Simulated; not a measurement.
# O3PdBa2, a composed functional: a self-consistent calculation at fixed positions

Program: an electronic-structure code (development build), plane waves with its own PAW datasets. The cell is a known structure type with other elements put in, at an estimated volume. It was generated, and needn't be a real material.

## Input

Lengths are in Å, energies in eV and positions fractional. Keys for the starting density, mixing and convergence are left out.

```yaml
crystal:
  lattice:
    - [0.0, 3.62187217, 0.0]
    - [4.0783159, 0.0, 0.0]
    - [2.03915795, 1.81093559, -6.57391757]
  atoms:
    - { symbol: O, position: [0.0, 0.5, 0.0] }
    - { symbol: Pd, position: [0.0, 0.0, 0.0], spin: 1.0 }
    - { symbol: O, position: [0.161, 0.161, 0.678] }
    - { symbol: O, position: [0.839, 0.839, 0.322] }
    - { symbol: Ba, position: [0.353, 0.353, 0.294] }
    - { symbol: Ba, position: [0.647, 0.647, 0.706] }
kpoints:
  mp_grid: { grid: [3, 3, 2], shift: [0, 0, 0] }
magnetization:
  spin_polarized: true
scf:
  occupations: { method: fermi_dirac, width: 0.0124 }
hamiltonian:
  pseudopotentials: { kind: paw }
  xc:
    exchange: pbe
    correlation: pbe
    exx: { coeff: 0.161, omega: 0.158 }
basis:
  ecutwfc: 420
```

## Result

The hybrid ran on the mesh above. Its free energy and density were then corrected to a 5×5×3 mesh, by adding the change that a PBE run showed between the two meshes.

- Free energy: -20585.7598 eV per cell, -3430.9600 eV per atom (its zero depends on the PAW datasets)
- Valence electrons: 56
- k-points at the start of the run: 10
- Spin: collinear, with every site's spin moment under 0.01 μB

Electrons near each atom are the smooth valence density's integral over a sphere (radii in Å: O 0.95, Pd 1.40, Ba 1.40). The spheres may overlap, only waves up to 11 Å⁻¹ are summed, and the values aren't ionic charges.

| Atom | Electrons |
|---|---|
| O 1 | 5.73 |
| Pd 2 | 17.46 |
| O 3 | 5.64 |
| O 4 | 5.64 |
| Ba 5 | 7.48 |
| Ba 6 | 7.48 |

Long-wave Fourier components of the smooth valence density, as its integral over the cell times exp(-iG·r), in electrons:

| h k l | d, Å | Re | Im |
|---|---|---|---|
| 0 0 1 | 6.574 | 12.7 | 0.00 |
| 0 1 0 | 3.895 | 7.82 | 0.00 |
| 0 1 1 | 3.895 | 7.82 | 0.00 |
| 1 0 0 | 3.492 | 17.6 | 0.00 |
| 1 0 1 | 3.492 | 17.6 | 0.00 |
| 0 0 2 | 3.287 | 4.21 | 0.00 |
| 0 1 2 | 2.986 | 4.38 | 0.00 |
| 0 1 -1 | 2.986 | 4.38 | 0.00 |
| 1 0 2 | 2.792 | 12.1 | 0.00 |
| 1 0 -1 | 2.792 | 12.1 | 0.00 |
| 1 1 1 | 2.708 | 20.4 | 0.00 |
| 1 -1 0 | 2.708 | 20.4 | 0.00 |
| 1 1 0 | 2.504 | 1.12 | 0.00 |
| 1 1 2 | 2.504 | 1.12 | 0.00 |

This state isn't known to be the ground state.
